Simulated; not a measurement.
# Ce2Si2O8, r2SCAN: a self-consistent calculation at fixed positions

Program: an electronic-structure code (development build), plane waves with its own PAW datasets. The cell is a slab in vacuum. It was generated, and needn't be a real material.

## Input

Lengths are in Å, energies in eV and positions fractional. Keys for the starting density, mixing and convergence are left out.

```yaml
crystal:
  lattice:
    - [5.894788, 0.0, 0.0]
    - [-1.677371, -5.676321, 0.0]
    - [0.0, 0.0, 20.46052408]
  atoms:
    - { symbol: Ce, position: [0.573452, 0.406161, 0.47367707] }
    - { symbol: Ce, position: [0.99452, 0.025051, 0.5285212] }
    - { symbol: Si, position: [0.353603, 0.635679, 0.58456587] }
    - { symbol: Si, position: [0.185501, 0.789156, 0.41690235] }
    - { symbol: O, position: [0.724325, 0.27627, 0.56547738] }
    - { symbol: O, position: [0.631522, 0.740007, 0.5473193] }
    - { symbol: O, position: [0.381221, 0.631386, 0.41543413] }
    - { symbol: O, position: [0.273826, 0.386721, 0.54650732] }
    - { symbol: O, position: [0.82323, 0.184787, 0.4385436] }
    - { symbol: O, position: [0.296423, 0.054031, 0.45690204] }
    - { symbol: O, position: [0.178171, 0.816665, 0.58372955] }
    - { symbol: O, position: [0.941607, 0.70677, 0.45613711] }
kpoints:
  mp_grid: { grid: [3, 3, 1], shift: [0.5, 0.5, 0.0] }
magnetization:
  spin_polarized: false
scf:
  occupations: { method: fermi_dirac, width: 0.0965 }
  lower_state_search: standard
hamiltonian:
  pseudopotentials: { kind: paw }
  xc: r2scan
efield:
  axis: 3
  dipole_correction: true
basis:
  ecutwfc: 500
```

## Result

- Free energy: -19013.5624 eV per cell, -1584.4635 eV per atom (its zero depends on the PAW datasets)
- Energy extrapolated to zero smearing: -19013.4914 eV per cell
- Valence electrons: 80
- k-points at the start of the run: 5
- Spin: not polarised

Electrons near each atom are the smooth valence density's integral over a sphere (radii in Å: Ce 1.40, Si 1.40, O 0.95). The spheres may overlap, only waves up to 11 Å⁻¹ are summed, and the values aren't ionic charges.

| Atom | Electrons |
|---|---|
| Ce 1 | 9.32 |
| Ce 2 | 9.31 |
| Si 3 | 5.27 |
| Si 4 | 5.49 |
| O 5 | 5.47 |
| O 6 | 5.73 |
| O 7 | 5.72 |
| O 8 | 5.87 |
| O 9 | 5.49 |
| O 10 | 5.80 |
| O 11 | 5.75 |
| O 12 | 5.85 |

Long-wave Fourier components of the smooth valence density, as its integral over the cell times exp(-iG·r), in electrons:

| h k l | d, Å | Re | Im |
|---|---|---|---|
| 0 0 1 | 20.460 | -74.0 | 0.55 |
| 0 0 2 | 10.230 | 57.8 | -0.92 |
| 0 0 3 | 6.820 | -35.9 | 0.98 |
| 0 1 0 | 5.676 | -0.66 | 1.88 |
| 1 0 0 | 5.653 | -0.74 | -2.79 |
| 0 1 1 | 5.470 | 0.24 | 0.31 |
| 0 1 -1 | 5.470 | 0.50 | -1.93 |
| 1 0 1 | 5.449 | 0.68 | 3.02 |
| 1 0 -1 | 5.449 | 0.32 | 0.53 |
| 0 0 4 | 5.115 | 13.6 | -0.73 |
| 0 1 2 | 4.963 | 0.60 | -3.66 |
| 0 1 -2 | 4.963 | 0.10 | -0.08 |
| 1 0 2 | 4.948 | -0.21 | -1.27 |
| 1 0 -2 | 4.948 | 0.43 | 2.78 |

This state isn't known to be the ground state.
